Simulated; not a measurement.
# V2Sb4, HSE06: a self-consistent calculation at fixed positions

Program: an electronic-structure code (development build), plane waves with its own PAW datasets. The cell is a known structure type with other elements put in, at an estimated volume. It was generated, and needn't be a real material.

## Input

Lengths are in Å, energies in eV and positions fractional. Keys for the starting density, mixing and convergence are left out.

```yaml
crystal:
  lattice:
    - [5.82617781, 0.0, 0.0]
    - [0.0, 6.53017768, 0.0]
    - [0.0, 0.0, 3.19367]
  atoms:
    - { symbol: V, position: [0.0, 0.0, 0.0], spin: 2.0 }
    - { symbol: V, position: [0.5, 0.5, 0.5], spin: 2.0 }
    - { symbol: Sb, position: [0.1882, 0.3552, 0.0] }
    - { symbol: Sb, position: [0.8118, 0.6448, 0.0] }
    - { symbol: Sb, position: [0.6882, 0.1448, 0.5] }
    - { symbol: Sb, position: [0.3118, 0.8552, 0.5] }
kpoints:
  mp_grid: { grid: [3, 3, 6], shift: [0, 0, 0] }
magnetization:
  spin_polarized: true
scf:
  occupations: { method: fermi_dirac }
hamiltonian:
  pseudopotentials: { kind: paw }
  xc: hse06
basis:
  ecutwfc: 420
```

## Result

- Free energy: -31777.1166 eV per cell, -5296.1861 eV per atom (its zero depends on the PAW datasets)
- Energy extrapolated to zero smearing: -31777.0800 eV per cell
- Valence electrons: 86
- k-points at the start of the run: 16
- Spin: collinear
- Total spin moment of the cell: about 5.3 μB

Electrons near each atom are the smooth valence density's integral over a sphere (radii in Å: V 1.40, Sb 1.40). The spheres may overlap, only waves up to 11 Å⁻¹ are summed, and the values aren't ionic charges. The spin moments are the program's own, from other spheres that don't overlap.

| Atom | Electrons | Spin moment, μB |
|---|---|---|
| V 1 | 12.55 | 2.11 |
| V 2 | 12.55 | 2.11 |
| Sb 3 | 13.32 | 0.00 |
| Sb 4 | 13.32 | 0.00 |
| Sb 5 | 13.32 | 0.00 |
| Sb 6 | 13.32 | 0.00 |

Long-wave Fourier components of the smooth valence density, as its integral over the cell times exp(-iG·r), in electrons:

| h k l | d, Å | Re | Im |
|---|---|---|---|
| 1 1 0 | 4.347 | 10.2 | 0.00 |
| 1 -1 0 | 4.347 | 10.2 | 0.00 |
| 0 2 0 | 3.265 | 8.38 | 0.00 |
| 2 0 0 | 2.913 | -8.34 | 0.00 |
| 0 1 1 | 2.869 | -4.79 | 0.00 |
| 0 1 -1 | 2.869 | -4.79 | 0.00 |
| 1 2 0 | 2.848 | 30.3 | 0.00 |
| 1 -2 0 | 2.848 | -30.3 | 0.00 |
| 1 0 1 | 2.800 | 28.7 | 0.00 |
| 1 0 -1 | 2.800 | 28.7 | 0.00 |
| 2 1 0 | 2.660 | -17.7 | 0.00 |
| 2 -1 0 | 2.660 | 17.7 | 0.00 |
| 1 1 1 | 2.574 | -22.6 | 0.00 |
| 1 1 -1 | 2.574 | -22.6 | 0.00 |

This state isn't known to be the ground state.
